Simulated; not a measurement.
# Ga2CdS4, r2SCAN: a self-consistent calculation at fixed positions

Program: an electronic-structure code (development build), plane waves with its own PAW datasets. The cell is strained, with displaced atoms. It was generated, and needn't be a real material. It carries a charge of -1 e.

## Input

Lengths are in Å, energies in eV and positions fractional. Keys for the starting density, mixing and convergence are left out.

```yaml
crystal:
  lattice:
    - [0.00156, 5.427365, -0.153464]
    - [5.586935, 0.00156, -0.056585]
    - [2.845362, 2.853092, -5.025464]
  atoms:
    - { symbol: Ga, position: [0.500651, 0.519095, 0.000158] }
    - { symbol: Ga, position: [0.744014, 0.235946, 0.507846] }
    - { symbol: Cd, position: [0.992545, 0.998161, 0.004708] }
    - { symbol: S, position: [0.412307, 0.416044, 0.709632] }
    - { symbol: S, position: [0.598904, 0.131363, 0.273549] }
    - { symbol: S, position: [0.88042, 0.859747, 0.731479] }
    - { symbol: S, position: [0.12757, 0.605681, 0.273902] }
kpoints:
  mp_grid: { grid: [4, 4, 4], shift: [0.0, 0.5, 0.5] }
magnetization:
  spin_polarized: false
scf:
  occupations: { method: fermi_dirac, width: 0.132 }
  lower_state_search: "off"
hamiltonian:
  pseudopotentials: { kind: paw }
  xc: r2scan
total_charge: -1
basis:
  ecutwfc: 500
```

## Result

- Free energy: -19467.9218 eV per cell, -2781.1317 eV per atom (its zero depends on the PAW datasets)
- Energy extrapolated to zero smearing: -19467.8285 eV per cell
- Valence electrons: 71
- k-points at the start of the run: 32
- Spin: not polarised

Electrons near each atom are the smooth valence density's integral over a sphere (radii in Å: Ga 1.40, Cd 1.40, S 1.32). The spheres may overlap, only waves up to 11 Å⁻¹ are summed, and the values aren't ionic charges.

| Atom | Electrons |
|---|---|
| Ga 1 | 12.53 |
| Ga 2 | 12.51 |
| Cd 3 | 18.96 |
| S 4 | 5.49 |
| S 5 | 5.51 |
| S 6 | 5.57 |
| S 7 | 5.55 |

Long-wave Fourier components of the smooth valence density, as the integral over the cell of the density times exp(-iG·r), in electrons:

| h k l | d, Å | Re | Im |
|---|---|---|---|
| 0 0 1 | 4.914 | 13.9 | -0.04 |
| 0 1 1 | 4.900 | 4.47 | 11.7 |
| 1 0 1 | 4.864 | 5.04 | -10.2 |
| 0 1 0 | 4.814 | 5.37 | -8.72 |
| 1 0 0 | 4.637 | 4.28 | 11.7 |
| 1 -1 0 | 3.891 | 15.5 | 1.59 |
| 1 1 1 | 3.890 | 15.5 | -1.65 |
| 1 1 2 | 3.134 | 32.1 | -12.2 |
| 1 -1 1 | 3.090 | 32.0 | 11.2 |
| 1 -1 -1 | 3.012 | 31.2 | -8.56 |
| 1 1 0 | 2.972 | 31.7 | 11.0 |
| 1 0 2 | 2.876 | 4.99 | 8.94 |
| 0 1 2 | 2.851 | 4.64 | -8.13 |
| 0 1 -1 | 2.801 | 4.27 | 10.4 |

This state isn't known to be the ground state.
